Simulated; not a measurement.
# Li2P2H4O4, r2SCAN: a self-consistent calculation at fixed positions

Program: an electronic-structure code (development build), plane waves with its own PAW datasets. The cell matches entry 2014097 of the Crystallography Open Database, at 1.008 times its volume per atom.

## Input

Lengths are in Å, energies in eV and positions fractional. Keys for the starting density, mixing and convergence are left out.

```yaml
crystal:
  lattice:
    - [0.0, 5.324771, 0.0]
    - [4.690244, -2.662385, 0.0]
    - [2.055502, 0.0, -6.230213]
  atoms:
    - { symbol: Li, position: [0.2503, 0.0, 0.0] }
    - { symbol: Li, position: [0.7497, 0.0, 0.0] }
    - { symbol: P, position: [0.80832, 0.61664, 0.73192] }
    - { symbol: P, position: [0.19168, 0.38336, 0.26808] }
    - { symbol: H, position: [0.663, 0.692, 0.581] }
    - { symbol: H, position: [0.971, 0.308, 0.419] }
    - { symbol: H, position: [0.337, 0.308, 0.419] }
    - { symbol: H, position: [0.029, 0.692, 0.581] }
    - { symbol: O, position: [0.9156, 0.8312, 0.8565] }
    - { symbol: O, position: [0.0844, 0.1688, 0.1435] }
    - { symbol: O, position: [0.6438, 0.2876, 0.8444] }
    - { symbol: O, position: [0.3562, 0.7124, 0.1556] }
kpoints:
  mp_grid: { grid: [4, 4, 3], shift: [0.0, 0.0, 0.5] }
magnetization:
  spin_polarized: false
scf:
  occupations: { method: methfessel_paxton, width: 0.0498 }
  lower_state_search: "off"
hamiltonian:
  pseudopotentials: { kind: paw }
  xc: r2scan
basis:
  ecutwfc: 500
```

## Result

- Free energy: -4273.6403 eV per cell, -356.1367 eV per atom (its zero depends on the PAW datasets)
- Energy extrapolated to zero smearing: -4273.6403 eV per cell
- Valence electrons: 44
- k-points at the start of the run: 17
- Spin: not polarised

Electrons near each atom are the smooth valence density's integral over a sphere (radii in Å: Li 1.40, P 1.39, H 0.66, O 0.95). The spheres may overlap, only waves up to 11 Å⁻¹ are summed, and the values aren't ionic charges.

| Atom | Electrons |
|---|---|
| Li 1 | 3.66 |
| Li 2 | 3.66 |
| P 3 | 8.26 |
| P 4 | 8.26 |
| H 5 | 0.83 |
| H 6 | 0.83 |
| H 7 | 0.83 |
| H 8 | 0.83 |
| O 9 | 5.97 |
| O 10 | 5.97 |
| O 11 | 5.97 |
| O 12 | 5.97 |

Long-wave Fourier components of the smooth valence density, as the integral over the cell of the density times exp(-iG·r), in electrons:

| h k l | d, Å | Re | Im |
|---|---|---|---|
| 0 0 1 | 6.230 | 14.5 | 0.00 |
| 1 0 0 | 4.571 | 5.57 | 0.00 |
| 1 -1 0 | 4.571 | 5.57 | 0.00 |
| 0 1 0 | 4.454 | 1.83 | 0.00 |
| 0 1 1 | 4.320 | 3.92 | 0.00 |
| 1 0 1 | 4.005 | -15.2 | 0.00 |
| 1 -1 -1 | 4.005 | -15.2 | 0.00 |
| 1 0 -1 | 3.432 | 15.7 | 0.00 |
| 1 -1 1 | 3.432 | 15.7 | 0.00 |
| 0 1 -1 | 3.182 | 9.38 | 0.00 |
| 0 0 2 | 3.115 | -3.66 | 0.00 |
| 0 1 2 | 3.039 | 8.70 | 0.00 |
| 1 0 2 | 2.791 | -9.37 | 0.00 |
| 1 -1 -2 | 2.791 | -9.37 | 0.00 |

This state isn't known to be the ground state.
